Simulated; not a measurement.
# SeCo, LDA: a self-consistent calculation at fixed positions

Program: an electronic-structure code (development build), plane waves with its own PAW datasets. The cell is a known structure type with other elements put in, at an estimated volume. It was generated, and needn't be a real material.

## Input

Lengths are in Å, energies in eV and positions fractional. Keys for the starting density, mixing and convergence are left out.

```yaml
crystal:
  lattice:
    - [3.121724, 0.0, 0.0]
    - [0.0, 3.121724, 0.0]
    - [0.0, 0.0, 3.121724]
  atoms:
    - { symbol: Se, position: [0.5, 0.5, 0.5] }
    - { symbol: Co, position: [0.0, 0.0, 0.0] }
kpoints:
  mp_grid: { grid: [6, 6, 6], shift: [0.5, 0.5, 0.5] }
magnetization:
  spin_polarized: false
scf:
  occupations: { method: methfessel_paxton, width: 0.1243 }
  lower_state_search: "off"
hamiltonian:
  pseudopotentials: { kind: paw }
  xc: lda
basis:
  ecutwfc: 420
```

## Result

- Free energy: -10445.3063 eV per cell, -5222.6532 eV per atom (its zero depends on the PAW datasets)
- Energy extrapolated to zero smearing: -10445.3065 eV per cell
- Valence electrons: 33
- k-points at the start of the run: 10
- Spin: not polarised

Electrons near each atom are the smooth valence density's integral over a sphere (radii in Å: Se 1.40, Co 1.39). The spheres may overlap, only waves up to 11 Å⁻¹ are summed, and the values aren't ionic charges.

| Atom | Electrons |
|---|---|
| Se 1 | 14.90 |
| Co 2 | 16.37 |

Long-wave Fourier components of the smooth valence density, as the integral over the cell of the density times exp(-iG·r), in electrons:

| h k l | d, Å | Re | Im |
|---|---|---|---|
| 0 0 1 | 3.122 | 1.75 | 0.00 |
| 0 1 0 | 3.122 | 1.75 | 0.00 |
| 1 0 0 | 3.122 | 1.75 | 0.00 |
| 0 1 1 | 2.207 | 18.9 | 0.00 |
| 0 1 -1 | 2.207 | 18.9 | 0.00 |
| 1 0 1 | 2.207 | 18.9 | 0.00 |
| 1 0 -1 | 2.207 | 18.9 | 0.00 |
| 1 1 0 | 2.207 | 18.9 | 0.00 |
| 1 -1 0 | 2.207 | 18.9 | 0.00 |
| 1 1 1 | 1.802 | 1.72 | 0.00 |
| 1 1 -1 | 1.802 | 1.72 | 0.00 |
| 1 -1 1 | 1.802 | 1.72 | 0.00 |
| 1 -1 -1 | 1.802 | 1.72 | 0.00 |
| 0 0 2 | 1.561 | 13.4 | 0.00 |

This state isn't known to be the ground state. Spin polarisation was switched off, and a magnetic state may lie much lower.
